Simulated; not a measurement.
# Sb3O4F3C, LDA: a self-consistent calculation at fixed positions

Program: an electronic-structure code (development build), plane waves with its own PAW datasets. The cell is a known structure type with other elements put in, at an estimated volume. It was generated, and needn't be a real material.

## Input

Lengths are in Å, energies in eV and positions fractional. Keys for the starting density, mixing and convergence are left out.

```yaml
crystal:
  lattice:
    - [5.98351, 3.454578, 1.576108]
    - [-5.98351, 3.454578, 1.576108]
    - [0.0, -6.909165, 1.576108]
  atoms:
    - { symbol: Sb, position: [0.6333, 0.6295, 0.2732] }
    - { symbol: Sb, position: [0.2732, 0.6333, 0.6295] }
    - { symbol: Sb, position: [0.6295, 0.2732, 0.6333] }
    - { symbol: O, position: [0.183, 0.181, 0.978] }
    - { symbol: O, position: [0.978, 0.183, 0.181] }
    - { symbol: O, position: [0.181, 0.978, 0.183] }
    - { symbol: F, position: [0.363, 0.488, 0.824] }
    - { symbol: F, position: [0.824, 0.363, 0.488] }
    - { symbol: F, position: [0.488, 0.824, 0.363] }
    - { symbol: O, position: [0.648, 0.648, 0.648] }
    - { symbol: C, position: [0.0, 0.0, 0.0] }
kpoints:
  mp_grid: { grid: [4, 4, 4], shift: [0.0, 0.0, 0.0] }
magnetization:
  spin_polarized: false
scf:
  occupations: { method: fermi_dirac }
  lower_state_search: "off"
hamiltonian:
  pseudopotentials: { kind: paw }
  xc: lda
basis:
  ecutwfc: 420
```

## Result

- Free energy: -23844.7914 eV per cell, -2167.7083 eV per atom (its zero depends on the PAW datasets)
- Energy extrapolated to zero smearing: -23844.7057 eV per cell
- Valence electrons: 94
- k-points at the start of the run: 14
- Spin: not polarised

Electrons near each atom are the smooth valence density's integral over a sphere (radii in Å: Sb 1.40, O 0.95, F 0.96, C 1.06). The spheres may overlap, only waves up to 11 Å⁻¹ are summed, and the values aren't ionic charges.

| Atom | Electrons |
|---|---|
| Sb 1 | 12.82 |
| Sb 2 | 12.82 |
| Sb 3 | 12.82 |
| O 4 | 5.66 |
| O 5 | 5.66 |
| O 6 | 5.66 |
| F 7 | 6.66 |
| F 8 | 6.66 |
| F 9 | 6.66 |
| O 10 | 5.49 |
| C 11 | 4.19 |

Long-wave Fourier components of the smooth valence density, as its integral over the cell times exp(-iG·r), in electrons:

| h k l | d, Å | Re | Im |
|---|---|---|---|
| 1 0 -1 | 5.984 | 9.28 | -8.12 |
| 0 1 -1 | 5.984 | 9.28 | 8.12 |
| 1 -1 0 | 5.984 | 9.28 | 8.12 |
| 0 0 1 | 4.302 | -14.8 | 1.03 |
| 1 0 0 | 4.302 | -14.8 | 1.03 |
| 0 1 0 | 4.302 | -14.8 | 1.03 |
| 1 -1 1 | 3.493 | 21.5 | -10.2 |
| 1 -1 -1 | 3.493 | 21.5 | 10.2 |
| 1 1 -1 | 3.493 | 21.5 | -10.2 |
| 1 1 -2 | 3.455 | -10.4 | 22.9 |
| 1 -2 1 | 3.455 | -10.4 | 22.9 |
| 2 -1 -1 | 3.455 | -10.4 | -22.9 |
| 0 1 -2 | 3.017 | 11.9 | -14.0 |
| 1 0 -2 | 3.017 | 11.3 | 2.28 |

This state isn't known to be the ground state.
